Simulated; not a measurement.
# Li4Si2Ba2, PBE: a self-consistent calculation at fixed positions

Program: an electronic-structure code (development build), plane waves with its own PAW datasets. The cell is strained, with displaced atoms. It was generated, and needn't be a real material.

## Input

Lengths are in Å, energies in eV and positions fractional. Keys for the starting density, mixing and convergence are left out.

```yaml
crystal:
  lattice:
    - [4.785684, 0.00092, -0.004924]
    - [0.00131, 6.807861, 0.004887]
    - [-0.006493, 0.004525, 6.29556]
  atoms:
    - { symbol: Li, position: [0.957672, 0.314616, 0.570859] }
    - { symbol: Li, position: [0.012791, 0.77587, 0.594751] }
    - { symbol: Li, position: [0.490697, 0.301604, 0.410299] }
    - { symbol: Li, position: [0.479562, 0.775053, 0.35905] }
    - { symbol: Si, position: [0.001299, 0.477652, 0.311084] }
    - { symbol: Si, position: [0.46928, 0.988085, 0.714332] }
    - { symbol: Ba, position: [0.995022, 0.005124, 0.147174] }
    - { symbol: Ba, position: [0.499215, 0.491066, 0.927376] }
kpoints:
  mp_grid: { grid: [4, 3, 3], shift: [0.5, 0.5, 0.0] }
magnetization:
  spin_polarized: false
scf:
  occupations: { method: fermi_dirac }
  lower_state_search: "off"
hamiltonian:
  pseudopotentials: { kind: paw }
  xc: pbe
basis:
  ecutwfc: 420
```

## Result

- Free energy: -13989.9333 eV per cell, -1748.7417 eV per atom (its zero depends on the PAW datasets)
- Energy extrapolated to zero smearing: -13989.9000 eV per cell
- Valence electrons: 40
- k-points at the start of the run: 18
- Spin: not polarised

Electrons near each atom are the smooth valence density's integral over a sphere (radii in Å: Li 1.40, Si 1.40, Ba 1.40). The spheres may overlap, only waves up to 11 Å⁻¹ are summed, and the values aren't ionic charges.

| Atom | Electrons |
|---|---|
| Li 1 | 3.03 |
| Li 2 | 2.63 |
| Li 3 | 2.70 |
| Li 4 | 2.61 |
| Si 5 | 3.22 |
| Si 6 | 2.95 |
| Ba 7 | 7.37 |
| Ba 8 | 7.36 |

Long-wave Fourier components of the smooth valence density, as the integral over the cell of the density times exp(-iG·r), in electrons:

| h k l | d, Å | Re | Im |
|---|---|---|---|
| 0 1 0 | 6.808 | -1.00 | -0.64 |
| 0 0 1 | 6.295 | 0.99 | -3.34 |
| 1 0 0 | 4.786 | 0.03 | -0.39 |
| 0 1 1 | 4.625 | -0.79 | -2.47 |
| 0 1 -1 | 4.619 | -0.12 | 2.74 |
| 1 1 0 | 3.916 | 6.84 | -0.60 |
| 1 -1 0 | 3.914 | 5.10 | -0.26 |
| 1 0 -1 | 3.814 | -2.33 | 5.12 |
| 1 0 1 | 3.806 | -2.16 | -4.95 |
| 0 2 0 | 3.404 | 4.67 | 4.69 |
| 1 -1 -1 | 3.328 | 6.07 | 2.28 |
| 1 1 -1 | 3.326 | 7.05 | 1.72 |
| 1 1 1 | 3.324 | 5.71 | -1.24 |
| 1 -1 1 | 3.321 | 9.17 | -1.34 |

This state isn't known to be the ground state.
